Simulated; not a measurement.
# Na2Sn2As2S8, PBE: a self-consistent calculation at fixed positions

Program: an electronic-structure code (development build), plane waves with its own PAW datasets. The cell is disordered. It was generated, and needn't be a real material.

## Input

Lengths are in Å, energies in eV and positions fractional. Keys for the starting density, mixing and convergence are left out.

```yaml
crystal:
  lattice:
    - [7.023133, 0.503548, 0.467691]
    - [0.464603, 6.781672, 1.368293]
    - [0.188806, -1.408052, 6.596563]
  atoms:
    - { symbol: Na, position: [0.677651, 0.241209, 0.302728] }
    - { symbol: Na, position: [0.781447, 0.194389, 0.796134] }
    - { symbol: Sn, position: [0.30789, 0.595708, 0.812504] }
    - { symbol: Sn, position: [0.009215, 0.486991, 0.423061] }
    - { symbol: As, position: [0.917441, 0.834936, 0.052268] }
    - { symbol: As, position: [0.730351, 0.845884, 0.524186] }
    - { symbol: S, position: [0.388042, 0.974503, 0.379723] }
    - { symbol: S, position: [0.248456, 0.71186, 0.211418] }
    - { symbol: S, position: [0.618149, 0.668755, 0.2154] }
    - { symbol: S, position: [0.091942, 0.886496, 0.597979] }
    - { symbol: S, position: [0.100916, 0.224492, 0.074602] }
    - { symbol: S, position: [0.293204, 0.229476, 0.657002] }
    - { symbol: S, position: [0.704979, 0.625702, 0.839404] }
    - { symbol: S, position: [0.456057, 0.950403, 0.87385] }
kpoints:
  mp_grid: { grid: [3, 3, 3], shift: [0.0, 0.5, 0.0] }
magnetization:
  spin_polarized: false
scf:
  occupations: { method: fermi_dirac }
  lower_state_search: "off"
hamiltonian:
  pseudopotentials: { kind: paw }
  xc: pbe
basis:
  ecutwfc: 420
```

## Result

- Free energy: -31947.0644 eV per cell, -2281.9332 eV per atom (its zero depends on the PAW datasets)
- Energy extrapolated to zero smearing: -31946.9580 eV per cell
- Valence electrons: 124
- k-points at the start of the run: 14
- Spin: not polarised

Electrons near each atom are the smooth valence density's integral over a sphere (radii in Å: Na 1.40, Sn 1.40, As 1.40, S 1.32). The spheres may overlap, only waves up to 11 Å⁻¹ are summed, and the values aren't ionic charges.

| Atom | Electrons |
|---|---|
| Na 1 | 8.20 |
| Na 2 | 8.22 |
| Sn 3 | 12.03 |
| Sn 4 | 12.00 |
| As 5 | 13.60 |
| As 6 | 13.74 |
| S 7 | 5.08 |
| S 8 | 5.15 |
| S 9 | 5.16 |
| S 10 | 5.10 |
| S 11 | 5.02 |
| S 12 | 5.09 |
| S 13 | 5.15 |
| S 14 | 5.03 |

Long-wave Fourier components of the smooth valence density, as its integral over the cell times exp(-iG·r), in electrons:

| h k l | d, Å | Re | Im |
|---|---|---|---|
| 1 0 0 | 6.955 | 9.30 | 11.3 |
| 0 1 0 | 6.854 | 3.66 | 21.5 |
| 0 0 1 | 6.726 | -4.44 | 2.80 |
| 1 1 0 | 5.298 | -6.51 | 13.7 |
| 1 0 1 | 5.041 | 7.59 | -11.9 |
| 0 1 -1 | 4.853 | 0.82 | 3.12 |
| 0 1 1 | 4.750 | 0.98 | 3.99 |
| 1 0 -1 | 4.652 | -4.90 | 1.84 |
| 1 -1 0 | 4.551 | -2.71 | 10.5 |
| 1 1 1 | 4.255 | 16.6 | 8.24 |
| 1 1 -1 | 4.074 | 22.0 | -4.90 |
| 1 -1 1 | 3.891 | -1.14 | 3.82 |
| 1 -1 -1 | 3.658 | 20.4 | -6.58 |
| 2 0 0 | 3.478 | -16.2 | 4.32 |

This state isn't known to be the ground state.
